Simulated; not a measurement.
# LaPd9Mg2, r2SCAN: a self-consistent calculation at fixed positions

Program: an electronic-structure code (development build), plane waves with its own PAW datasets. The cell is a known structure type with other elements put in, at an estimated volume. It was generated, and needn't be a real material.

## Input

Lengths are in Å, energies in eV and positions fractional. Keys for the starting density, mixing and convergence are left out.

```yaml
crystal:
  lattice:
    - [5.29467, 0.0, 0.0]
    - [-2.647335, 4.585324, 0.0]
    - [0.0, -3.056879, 8.557246]
  atoms:
    - { symbol: La, position: [0.0, 0.0, 0.0] }
    - { symbol: Pd, position: [0.5, 0.0001, 0.5001] }
    - { symbol: Pd, position: [0.66645, 0.3328, 0.99925] }
    - { symbol: Pd, position: [0.33355, 0.6672, 0.00075] }
    - { symbol: Pd, position: [0.58665, 0.6694, 0.25605] }
    - { symbol: Pd, position: [0.58665, 0.1733, 0.25605] }
    - { symbol: Pd, position: [0.08275, 0.6694, 0.25605] }
    - { symbol: Pd, position: [0.41335, 0.3306, 0.74395] }
    - { symbol: Pd, position: [0.91725, 0.3306, 0.74395] }
    - { symbol: Pd, position: [0.41335, 0.8267, 0.74395] }
    - { symbol: Mg, position: [0.1447, 0.2894, 0.4341] }
    - { symbol: Mg, position: [0.8553, 0.7106, 0.5659] }
kpoints:
  mp_grid: { grid: [4, 4, 2], shift: [0.0, 0.5, 0.0] }
magnetization:
  spin_polarized: false
scf:
  occupations: { method: methfessel_paxton, width: 0.1572 }
  lower_state_search: "off"
hamiltonian:
  pseudopotentials: { kind: paw }
  xc: r2scan
basis:
  ecutwfc: 500
```

## Result

- Free energy: -72995.1027 eV per cell, -6082.9252 eV per atom (its zero depends on the PAW datasets)
- Energy extrapolated to zero smearing: -72995.0963 eV per cell
- Valence electrons: 193
- k-points at the start of the run: 16
- Spin: not polarised

Electrons near each atom are the smooth valence density's integral over a sphere (radii in Å: La 1.40, Pd 1.40, Mg 1.40). The spheres may overlap, only waves up to 11 Å⁻¹ are summed, and the values aren't ionic charges.

| Atom | Electrons |
|---|---|
| La 1 | 8.18 |
| Pd 2 | 17.49 |
| Pd 3 | 17.50 |
| Pd 4 | 17.50 |
| Pd 5 | 17.48 |
| Pd 6 | 17.48 |
| Pd 7 | 17.49 |
| Pd 8 | 17.49 |
| Pd 9 | 17.49 |
| Pd 10 | 17.48 |
| Mg 11 | 8.78 |
| Mg 12 | 8.78 |

Long-wave Fourier components of the smooth valence density, as its integral over the cell times exp(-iG·r), in electrons:

| h k l | d, Å | Re | Im |
|---|---|---|---|
| 0 0 1 | 8.557 | 5.40 | 0.01 |
| 1 0 0 | 4.514 | -37.6 | 0.00 |
| 0 1 -1 | 4.514 | -37.6 | 0.00 |
| 1 -1 0 | 4.514 | -37.6 | -0.01 |
| 1 0 -1 | 4.318 | -12.2 | 0.01 |
| 0 1 0 | 4.318 | -12.2 | -0.01 |
| 1 -1 1 | 4.318 | -12.2 | 0.00 |
| 0 0 2 | 4.279 | -25.6 | -0.02 |
| 0 1 -2 | 3.731 | 7.17 | 0.01 |
| 1 0 1 | 3.731 | 7.14 | -0.01 |
| 1 -1 -1 | 3.731 | 7.13 | 0.02 |
| 1 0 -2 | 3.420 | -0.48 | -0.02 |
| 0 1 1 | 3.420 | -0.46 | 0.02 |
| 1 -1 2 | 3.420 | -0.49 | 0.01 |

This state isn't known to be the ground state.
